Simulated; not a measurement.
# ZnRbO6Sr2, PBE: a self-consistent calculation at fixed positions

Program: an electronic-structure code (development build), plane waves with its own PAW datasets. The cell is a known structure type with other elements put in, at an estimated volume. It was generated, and needn't be a real material.

## Input

Lengths are in Å, energies in eV and positions fractional. Keys for the starting density, mixing and convergence are left out.

```yaml
crystal:
  lattice:
    - [0.0, 4.186256, 4.186256]
    - [4.186256, 0.0, 4.186256]
    - [4.186256, 4.186256, 0.0]
  atoms:
    - { symbol: Zn, position: [0.5, 0.5, 0.5] }
    - { symbol: Rb, position: [0.0, 0.0, 0.0] }
    - { symbol: O, position: [0.725, 0.275, 0.275] }
    - { symbol: O, position: [0.275, 0.725, 0.275] }
    - { symbol: O, position: [0.275, 0.725, 0.725] }
    - { symbol: O, position: [0.725, 0.275, 0.725] }
    - { symbol: O, position: [0.275, 0.275, 0.725] }
    - { symbol: O, position: [0.725, 0.725, 0.275] }
    - { symbol: Sr, position: [0.25, 0.25, 0.25] }
    - { symbol: Sr, position: [0.75, 0.75, 0.75] }
kpoints:
  mp_grid: { grid: [4, 4, 4], shift: [0.0, 0.0, 0.0] }
magnetization:
  spin_polarized: false
scf:
  occupations: { method: fermi_dirac, width: 0.0146 }
  lower_state_search: "off"
hamiltonian:
  pseudopotentials: { kind: paw }
  xc: pbe
basis:
  ecutwfc: 420
```

## Result

- Free energy: -17073.8923 eV per cell, -1707.3892 eV per atom (its zero depends on the PAW datasets)
- Energy extrapolated to zero smearing: -17073.8815 eV per cell
- Valence electrons: 77
- k-points at the start of the run: 8
- Spin: not polarised

Electrons near each atom are the smooth valence density's integral over a sphere (radii in Å: Zn 1.40, Rb 1.40, O 0.95, Sr 1.40). The spheres may overlap, only waves up to 11 Å⁻¹ are summed, and the values aren't ionic charges.

| Atom | Electrons |
|---|---|
| Zn 1 | 13.01 |
| Rb 2 | 7.84 |
| O 3 | 5.52 |
| O 4 | 5.52 |
| O 5 | 5.52 |
| O 6 | 5.52 |
| O 7 | 5.52 |
| O 8 | 5.52 |
| Sr 9 | 7.88 |
| Sr 10 | 7.88 |

Long-wave Fourier components of the smooth valence density, as its integral over the cell times exp(-iG·r), in electrons:

| h k l | d, Å | Re | Im |
|---|---|---|---|
| 0 0 1 | 4.834 | -8.70 | 0.00 |
| 0 1 0 | 4.834 | -8.70 | 0.00 |
| 1 0 0 | 4.834 | -8.70 | 0.00 |
| 1 1 1 | 4.834 | -8.70 | 0.00 |
| 0 1 1 | 4.186 | 13.8 | 0.00 |
| 1 0 1 | 4.186 | 13.8 | 0.00 |
| 1 1 0 | 4.186 | 13.8 | 0.00 |
| 0 1 -1 | 2.960 | 13.3 | 0.00 |
| 1 0 -1 | 2.960 | 13.3 | 0.00 |
| 1 1 2 | 2.960 | 13.3 | 0.00 |
| 1 2 1 | 2.960 | 13.3 | 0.00 |
| 1 -1 0 | 2.960 | 13.3 | 0.00 |
| 2 1 1 | 2.960 | 13.3 | 0.00 |
| 0 1 2 | 2.524 | -3.11 | 0.00 |

This state isn't known to be the ground state.
